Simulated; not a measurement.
# EuReO6Ba2, a composed functional +U: a self-consistent calculation at fixed positions

Program: an electronic-structure code (development build), plane waves with its own PAW datasets. The cell is a slab in vacuum. It was generated, and needn't be a real material.

## Input

Lengths are in Å, energies in eV and positions fractional. Keys for the starting density, mixing and convergence are left out.

```yaml
crystal:
  lattice:
    - [13.62826, 0.0, 0.0]
    - [-1.345768, -5.661256, 0.0]
    - [0.0, 0.0, 18.62167388]
  atoms:
    - { symbol: Eu, position: [0.63389, 0.865634, 0.4812363], spin: 7.0 }
    - { symbol: Re, position: [0.320106, 0.731385, 0.54354265], spin: 2.0 }
    - { symbol: O, position: [0.983794, 0.309889, 0.51117805] }
    - { symbol: O, position: [0.306366, 0.971458, 0.465453] }
    - { symbol: O, position: [0.290536, 0.452745, 0.46393483] }
    - { symbol: O, position: [0.977341, 0.778159, 0.50653686] }
    - { symbol: O, position: [0.483528, 0.785201, 0.500991] }
    - { symbol: O, position: [0.78925, 0.994579, 0.45938551] }
    - { symbol: Ba, position: [0.476951, 0.302702, 0.50255955] }
    - { symbol: Ba, position: [0.797686, 0.475681, 0.45645736] }
kpoints:
  mp_grid: { grid: [2, 3, 1], shift: [0.0, 0.0, 0.0] }
magnetization:
  spin_polarized: true
scf:
  occupations: { method: gaussian, width: 0.1259 }
hamiltonian:
  pseudopotentials: { kind: paw }
  xc: { exchange: rpw86, correlation: pbe }
  hubbard:
    projectors: all-electron-ortho-atomic
    sites:
      - { species: Eu, l: f, u_eff: 6.78 }
      - { species: Re, l: d, u_eff: 2.92 }
efield:
  axis: 3
  dipole_correction: true
  amplitude: 0.057
basis:
  ecutwfc: 420
```

## Result

- Free energy: -35204.4335 eV per cell, -3520.4434 eV per atom (its zero depends on the PAW datasets)
- Energy extrapolated to zero smearing: -35204.4143 eV per cell
- Valence electrons: 88
- k-points at the start of the run: 4
- Spin: collinear
- Total spin moment of the cell: about 13.7 μB

Electrons near each atom are the smooth valence density's integral over a sphere (radii in Å: Eu 1.40, Re 1.40, O 0.95, Ba 1.40). The spheres may overlap, only waves up to 11 Å⁻¹ are summed, and the values aren't ionic charges. The spin moments are the program's own, from other spheres that don't overlap.

| Atom | Electrons | Spin moment, μB |
|---|---|---|
| Eu 1 | 15.20 | 6.26 |
| Re 2 | 13.09 | 1.87 |
| O 3 | 5.13 | 1.53 |
| O 4 | 5.43 | -0.13 |
| O 5 | 5.35 | -0.29 |
| O 6 | 5.17 | 1.40 |
| O 7 | 5.62 | -0.12 |
| O 8 | 5.52 | -0.21 |
| Ba 9 | 7.32 | 0.05 |
| Ba 10 | 7.29 | 0.03 |

Long-wave Fourier components of the smooth valence density, as the integral over the cell of the density times exp(-iG·r), in electrons:

| h k l | d, Å | Re | Im |
|---|---|---|---|
| 0 0 1 | 18.622 | -85.1 | -3.96 |
| 1 0 0 | 13.259 | -19.2 | 1.50 |
| 1 0 1 | 10.801 | 24.4 | -1.68 |
| 1 0 -1 | 10.801 | 12.7 | -1.50 |
| 0 0 2 | 9.311 | 76.8 | 7.48 |
| 1 0 2 | 7.620 | -27.5 | 1.80 |
| 1 0 -2 | 7.620 | -6.21 | 1.90 |
| 2 0 0 | 6.629 | -6.56 | 15.0 |
| 2 0 1 | 6.245 | 4.29 | -10.2 |
| 2 0 -1 | 6.245 | 6.77 | -18.1 |
| 0 0 3 | 6.207 | -65.0 | -10.2 |
| 1 -1 0 | 5.705 | -9.44 | 18.8 |
| 0 1 0 | 5.661 | 5.23 | 20.5 |
| 1 0 3 | 5.622 | 27.9 | -1.72 |

This state isn't known to be the ground state.
